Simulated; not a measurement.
# Dy2H6O9Li2Pr, PBE: a self-consistent calculation at fixed positions

Program: an electronic-structure code (development build), plane waves with its own PAW datasets. The cell is a stack of two films. It was generated, and needn't be a real material.

## Input

Lengths are in Å, energies in eV and positions fractional. Keys for the starting density, mixing and convergence are left out.

```yaml
crystal:
  lattice:
    - [5.350997, 0.04196, -0.030611]
    - [2.635522, -5.073291, -0.042483]
    - [-0.046316, 0.043164, 8.169854]
  atoms:
    - { symbol: Dy, position: [0.424322, 0.096866, 0.135186] }
    - { symbol: Dy, position: [0.07941, 0.767541, 0.412055] }
    - { symbol: H, position: [0.904134, 0.559393, 0.13023] }
    - { symbol: H, position: [0.045071, 0.280906, 0.415326] }
    - { symbol: H, position: [0.893976, 0.133261, 0.134326] }
    - { symbol: H, position: [0.606363, 0.290655, 0.414491] }
    - { symbol: H, position: [0.45984, 0.583834, 0.137146] }
    - { symbol: H, position: [0.626696, 0.714786, 0.412333] }
    - { symbol: O, position: [0.067482, 0.502266, 0.137582] }
    - { symbol: O, position: [0.147165, 0.10852, 0.410069] }
    - { symbol: O, position: [0.836812, 0.035493, 0.140714] }
    - { symbol: O, position: [0.445519, 0.352655, 0.413407] }
    - { symbol: O, position: [0.372089, 0.740215, 0.132847] }
    - { symbol: O, position: [0.670419, 0.823697, 0.411759] }
    - { symbol: Li, position: [0.701842, 0.193551, 0.684971] }
    - { symbol: Li, position: [0.032337, 0.541859, 0.689719] }
    - { symbol: O, position: [0.868353, 0.869167, 0.860976] }
    - { symbol: O, position: [0.506834, 0.587385, 0.693222] }
    - { symbol: O, position: [0.213625, 0.160834, 0.689254] }
    - { symbol: Pr, position: [0.363834, 0.875823, 0.858548] }
kpoints:
  mp_grid: { grid: [4, 4, 3], shift: [0.5, 0.5, 0.0] }
magnetization:
  spin_polarized: false
scf:
  occupations: { method: fermi_dirac }
  lower_state_search: "off"
hamiltonian:
  pseudopotentials: { kind: paw }
  xc: pbe
basis:
  ecutwfc: 420
```

## Result

- Free energy: -33748.0239 eV per cell, -1687.4012 eV per atom (its zero depends on the PAW datasets)
- Energy extrapolated to zero smearing: -33747.2077 eV per cell
- Valence electrons: 119
- k-points at the start of the run: 24
- Spin: not polarised

Electrons near each atom are the smooth valence density's integral over a sphere (radii in Å: Dy 1.40, H 0.66, O 0.95, Li 1.40, Pr 1.40). The spheres may overlap, only waves up to 11 Å⁻¹ are summed, and the values aren't ionic charges.

| Atom | Electrons |
|---|---|
| Dy 1 | 18.14 |
| Dy 2 | 18.02 |
| H 3 | 1.69 |
| H 4 | 1.31 |
| H 5 | 1.83 |
| H 6 | 1.77 |
| H 7 | 1.62 |
| H 8 | 1.80 |
| O 9 | 6.01 |
| O 10 | 5.90 |
| O 11 | 6.08 |
| O 12 | 6.02 |
| O 13 | 6.05 |
| O 14 | 6.08 |
| Li 15 | 2.71 |
| Li 16 | 2.85 |
| O 17 | 5.45 |
| O 18 | 5.63 |
| O 19 | 5.60 |
| Pr 20 | 10.94 |

Long-wave Fourier components of the smooth valence density, as its integral over the cell times exp(-iG·r), in electrons:

| h k l | d, Å | Re | Im |
|---|---|---|---|
| 0 0 1 | 8.169 | -2.91 | -20.2 |
| 0 1 0 | 5.094 | 24.2 | 15.0 |
| 1 0 0 | 4.768 | -5.38 | -22.6 |
| 1 1 0 | 4.706 | -6.75 | 8.48 |
| 0 1 -1 | 4.343 | 12.6 | 1.35 |
| 0 1 1 | 4.301 | 8.86 | -12.0 |
| 1 0 -1 | 4.127 | -8.14 | 3.01 |
| 1 0 1 | 4.108 | -18.5 | -0.34 |
| 1 1 -1 | 4.105 | -27.0 | -13.7 |
| 0 0 2 | 4.085 | -3.26 | -0.29 |
| 1 1 1 | 4.052 | 3.71 | -0.30 |
| 0 1 -2 | 3.203 | 23.4 | 2.65 |
| 0 1 2 | 3.170 | -21.2 | 8.65 |
| 1 0 -2 | 3.110 | 7.27 | -15.2 |

This state isn't known to be the ground state.
